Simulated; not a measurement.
# Mg2Br2, PBE: a self-consistent calculation at fixed positions

Program: an electronic-structure code (development build), plane waves with its own PAW datasets. The cell is a known structure type with other elements put in, then strained and with its atoms displaced. It was generated, and needn't be a real material.

## Input

Lengths are in Å, energies in eV and positions fractional. Keys for the starting density, mixing and convergence are left out.

```yaml
crystal:
  lattice:
    - [2.187776, 3.822705, 0.009411]
    - [-2.193821, 3.826196, -0.003883]
    - [0.021559, 0.005176, 7.128135]
  atoms:
    - { symbol: Mg, position: [0.325028, 0.346973, 0.998217] }
    - { symbol: Mg, position: [0.677171, 0.652829, 0.494297] }
    - { symbol: Br, position: [0.328003, 0.333502, 0.388502] }
    - { symbol: Br, position: [0.681827, 0.657071, 0.886296] }
kpoints:
  mp_grid: { grid: [5, 5, 3], shift: [0.5, 0.5, 0.0] }
magnetization:
  spin_polarized: false
scf:
  occupations: { method: fermi_dirac }
  lower_state_search: "off"
hamiltonian:
  pseudopotentials: { kind: paw }
  xc: pbe
basis:
  ecutwfc: 420
```

## Result

- Free energy: -9415.4447 eV per cell, -2353.8612 eV per atom (its zero depends on the PAW datasets)
- Energy extrapolated to zero smearing: -9415.4090 eV per cell
- Valence electrons: 34
- k-points at the start of the run: 38
- Spin: not polarised

Electrons near each atom are the smooth valence density's integral over a sphere (radii in Å: Mg 1.40, Br 1.40). The spheres may overlap, only waves up to 11 Å⁻¹ are summed, and the values aren't ionic charges.

| Atom | Electrons |
|---|---|
| Mg 1 | 8.86 |
| Mg 2 | 8.87 |
| Br 3 | 6.13 |
| Br 4 | 6.12 |

Long-wave Fourier components of the smooth valence density, as its integral over the cell times exp(-iG·r), in electrons:

| h k l | d, Å | Re | Im |
|---|---|---|---|
| 0 0 1 | 7.128 | -0.05 | -0.16 |
| 1 1 0 | 3.824 | -11.6 | 0.05 |
| 0 1 0 | 3.804 | -13.1 | -0.12 |
| 1 0 0 | 3.799 | -10.4 | 0.16 |
| 0 0 2 | 3.564 | 16.2 | 8.02 |
| 1 1 1 | 3.372 | 3.57 | 8.61 |
| 1 1 -1 | 3.368 | -3.39 | 8.48 |
| 0 1 -1 | 3.363 | 3.38 | -7.63 |
| 1 0 1 | 3.361 | -3.61 | -8.32 |
| 0 1 1 | 3.350 | -3.58 | -7.69 |
| 1 0 -1 | 3.345 | 3.72 | -8.70 |
| 1 1 2 | 2.609 | -6.39 | -2.39 |
| 1 0 2 | 2.607 | -6.60 | -2.11 |
| 0 1 -2 | 2.607 | -7.75 | 2.47 |

This state isn't known to be the ground state.
